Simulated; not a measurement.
# Si2Os2Nd, revPBE: a self-consistent calculation at fixed positions

Program: an electronic-structure code (development build), plane waves with its own PAW datasets. The cell is a slab in vacuum. It was generated, and needn't be a real material.

## Input

Lengths are in Å, energies in eV and positions fractional. Keys for the starting density, mixing and convergence are left out.

```yaml
crystal:
  lattice:
    - [4.249097, 0.0, 0.0]
    - [2.17317, -5.436139, 0.0]
    - [0.0, 0.0, 16.224508]
  atoms:
    - { symbol: Si, position: [0.293069, 0.330415, 0.035381] }
    - { symbol: Si, position: [0.560575, 0.934288, 0.127943] }
    - { symbol: Os, position: [0.699284, 0.572437, 0.020919] }
    - { symbol: Os, position: [0.171675, 0.691367, 0.16337] }
    - { symbol: Nd, position: [0.780822, 0.293277, 0.204287] }
kpoints:
  mp_grid: { grid: [5, 4, 1], shift: [0.0, 0.5, 0.0] }
magnetization:
  spin_polarized: false
scf:
  occupations: { method: fermi_dirac }
  lower_state_search: "off"
hamiltonian:
  pseudopotentials: { kind: paw }
  xc: revpbe
basis:
  ecutwfc: 420
```

## Result

- Free energy: -31395.8244 eV per cell, -6279.1649 eV per atom (its zero depends on the PAW datasets)
- Energy extrapolated to zero smearing: -31395.4712 eV per cell
- Valence electrons: 54
- k-points at the start of the run: 10
- Spin: not polarised

Electrons near each atom are the smooth valence density's integral over a sphere (radii in Å: Si 1.40, Os 1.40, Nd 1.40). The spheres may overlap, only waves up to 11 Å⁻¹ are summed, and the values aren't ionic charges.

| Atom | Electrons |
|---|---|
| Si 1 | 3.20 |
| Si 2 | 3.32 |
| Os 3 | 14.54 |
| Os 4 | 14.59 |
| Nd 5 | 11.52 |

Long-wave Fourier components of the smooth valence density, as its integral over the cell times exp(-iG·r), in electrons:

| h k l | d, Å | Re | Im |
|---|---|---|---|
| 0 0 1 | 16.224 | 34.0 | -32.0 |
| 0 0 2 | 8.112 | -0.07 | -28.5 |
| 0 1 0 | 5.436 | -18.4 | 6.91 |
| 0 0 3 | 5.408 | -9.24 | -2.52 |
| 0 1 1 | 5.154 | -12.3 | 14.4 |
| 0 1 -1 | 5.154 | -16.5 | 0.70 |
| 0 1 2 | 4.516 | -0.97 | 12.3 |
| 0 1 -2 | 4.516 | -14.0 | -1.10 |
| 0 0 4 | 4.056 | 6.26 | 10.5 |
| 1 1 0 | 3.970 | 10.5 | -5.14 |
| 1 0 0 | 3.946 | 1.28 | 8.05 |
| 1 1 1 | 3.856 | 4.49 | -18.2 |
| 1 1 -1 | 3.856 | -0.40 | 5.26 |
| 0 1 3 | 3.834 | 1.90 | 0.85 |

This state isn't known to be the ground state.
